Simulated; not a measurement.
# Fe2C2O6, r2SCAN: a self-consistent calculation at fixed positions

Program: an electronic-structure code (development build), plane waves with its own PAW datasets. The cell matches entry 9015685 of the Crystallography Open Database, at 1.016 times its volume per atom.

## Input

Lengths are in Å, energies in eV and positions fractional. Keys for the starting density, mixing and convergence are left out.

```yaml
crystal:
  lattice:
    - [2.18292537, 1.26031646, 4.18758772]
    - [-2.18292537, 1.26031646, 4.18758772]
    - [0.0, -2.52062287, 4.18758772]
  atoms:
    - { symbol: Fe, position: [0.0, 0.0, 0.0] }
    - { symbol: Fe, position: [0.5, 0.5, 0.5] }
    - { symbol: C, position: [0.25, 0.25, 0.25] }
    - { symbol: C, position: [0.75, 0.75, 0.75] }
    - { symbol: O, position: [0.5401, 0.9599, 0.25] }
    - { symbol: O, position: [0.25, 0.5401, 0.9599] }
    - { symbol: O, position: [0.9599, 0.25, 0.5401] }
    - { symbol: O, position: [0.4599, 0.0401, 0.75] }
    - { symbol: O, position: [0.75, 0.4599, 0.0401] }
    - { symbol: O, position: [0.0401, 0.75, 0.4599] }
kpoints:
  mp_grid: { grid: [5, 5, 5], shift: [0.5, 0.5, 0.5] }
magnetization:
  spin_polarized: false
scf:
  occupations: { method: fermi_dirac }
hamiltonian:
  pseudopotentials: { kind: paw }
  xc: r2scan
basis:
  ecutwfc: 500
```

## Result

- Free energy: -12881.6691 eV per cell, -1288.1669 eV per atom (its zero depends on the PAW datasets)
- Energy extrapolated to zero smearing: -12881.6688 eV per cell
- Valence electrons: 76
- k-points at the start of the run: 19
- Spin: not polarised

Electrons near each atom are the smooth valence density's integral over a sphere (radii in Å: Fe 1.40, C 1.06, O 0.95). The spheres may overlap, only waves up to 11 Å⁻¹ are summed, and the values aren't ionic charges.

| Atom | Electrons |
|---|---|
| Fe 1 | 17.47 |
| Fe 2 | 17.47 |
| C 3 | 6.24 |
| C 4 | 6.24 |
| O 5 | 6.16 |
| O 6 | 6.16 |
| O 7 | 6.16 |
| O 8 | 6.16 |
| O 9 | 6.16 |
| O 10 | 6.16 |

Long-wave Fourier components of the smooth valence density, as its integral over the cell times exp(-iG·r), in electrons:

| h k l | d, Å | Re | Im |
|---|---|---|---|
| 0 1 1 | 3.239 | 14.8 | 0.00 |
| 1 0 1 | 3.239 | 14.8 | 0.00 |
| 1 1 0 | 3.239 | 14.8 | 0.00 |
| 1 1 2 | 2.416 | 26.7 | 0.00 |
| 1 2 1 | 2.416 | 26.7 | 0.00 |
| 2 1 1 | 2.416 | 26.7 | 0.00 |
| 0 1 -1 | 2.183 | 11.6 | 0.00 |
| 1 0 -1 | 2.183 | 11.6 | 0.00 |
| 1 -1 0 | 2.183 | 11.6 | 0.00 |
| 2 2 2 | 2.094 | -4.16 | 0.00 |
| 0 1 2 | 1.936 | -14.2 | 0.00 |
| 0 2 1 | 1.936 | 14.2 | 0.00 |
| 1 2 0 | 1.936 | -14.2 | 0.00 |
| 2 0 1 | 1.936 | -14.2 | 0.00 |

This state isn't known to be the ground state.
